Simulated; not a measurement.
# Be6F12, r2SCAN: a self-consistent calculation at fixed positions

Program: an electronic-structure code (development build), plane waves with its own PAW datasets. The cell is a slab in vacuum. It was generated, and needn't be a real material.

## Input

Lengths are in Å, energies in eV and positions fractional. Keys for the starting density, mixing and convergence are left out.

```yaml
crystal:
  lattice:
    - [7.511244, 0.0, 0.0]
    - [1.861391, 4.709842, 0.0]
    - [0.0, 0.0, 18.234819]
  atoms:
    - { symbol: Be, position: [0.798365, 0.317362, 0.098927] }
    - { symbol: Be, position: [0.441126, 0.979503, 0.272229] }
    - { symbol: Be, position: [0.01268, 0.69647, 0.157303] }
    - { symbol: Be, position: [0.648829, 0.364512, 0.329959] }
    - { symbol: Be, position: [0.411794, 0.244003, 0.126565] }
    - { symbol: Be, position: [0.043054, 0.917918, 0.301994] }
    - { symbol: F, position: [0.369189, 0.093903, 0.064769] }
    - { symbol: F, position: [0.013948, 0.74474, 0.2381] }
    - { symbol: F, position: [0.797307, 0.372178, 0.018765] }
    - { symbol: F, position: [0.432037, 0.040163, 0.189645] }
    - { symbol: F, position: [0.929831, 0.997104, 0.113939] }
    - { symbol: F, position: [0.574153, 0.658587, 0.291182] }
    - { symbol: F, position: [0.214484, 0.545617, 0.134951] }
    - { symbol: F, position: [0.862047, 0.195515, 0.310187] }
    - { symbol: F, position: [0.591938, 0.356039, 0.118255] }
    - { symbol: F, position: [0.214037, 0.016372, 0.29482] }
    - { symbol: F, position: [0.877332, 0.515856, 0.139474] }
    - { symbol: F, position: [0.52207, 0.182195, 0.31328] }
kpoints:
  mp_grid: { grid: [3, 4, 1], shift: [0.5, 0.5, 0.0] }
magnetization:
  spin_polarized: false
scf:
  occupations: { method: fermi_dirac }
  lower_state_search: "off"
hamiltonian:
  pseudopotentials: { kind: paw }
  xc: r2scan
basis:
  ecutwfc: 500
```

## Result

- Free energy: -10296.4812 eV per cell, -572.0267 eV per atom (its zero depends on the PAW datasets)
- Energy extrapolated to zero smearing: -10296.3965 eV per cell
- Valence electrons: 96
- k-points at the start of the run: 6
- Spin: not polarised

Electrons near each atom are the smooth valence density's integral over a sphere (radii in Å: Be 1.31, F 0.96). The spheres may overlap, only waves up to 11 Å⁻¹ are summed, and the values aren't ionic charges.

| Atom | Electrons |
|---|---|
| Be 1 | 6.14 |
| Be 2 | 4.85 |
| Be 3 | 5.72 |
| Be 4 | 4.23 |
| Be 5 | 5.40 |
| Be 6 | 4.56 |
| F 7 | 6.77 |
| F 8 | 6.86 |
| F 9 | 6.71 |
| F 10 | 6.86 |
| F 11 | 6.82 |
| F 12 | 6.82 |
| F 13 | 6.84 |
| F 14 | 6.83 |
| F 15 | 6.83 |
| F 16 | 6.81 |
| F 17 | 6.84 |
| F 18 | 6.83 |

Long-wave Fourier components of the smooth valence density, as its integral over the cell times exp(-iG·r), in electrons:

| h k l | d, Å | Re | Im |
|---|---|---|---|
| 0 0 1 | 18.235 | 29.7 | -72.3 |
| 0 0 2 | 9.117 | -25.9 | -25.2 |
| 1 0 0 | 6.986 | -2.30 | 6.02 |
| 1 0 1 | 6.523 | 4.08 | 5.55 |
| 1 0 -1 | 6.523 | 1.80 | 1.09 |
| 0 0 3 | 6.078 | 4.02 | -3.14 |
| 1 0 2 | 5.545 | -0.28 | 0.15 |
| 1 0 -2 | 5.545 | 3.21 | 10.1 |
| 1 1 0 | 4.810 | 4.53 | -2.78 |
| 0 1 0 | 4.710 | 5.01 | -14.2 |
| 1 1 1 | 4.651 | -0.49 | -1.76 |
| 1 1 -1 | 4.651 | -2.37 | 3.36 |
| 1 0 3 | 4.585 | -3.05 | 7.14 |
| 1 0 -3 | 4.585 | -10.2 | 7.74 |

This state isn't known to be the ground state.
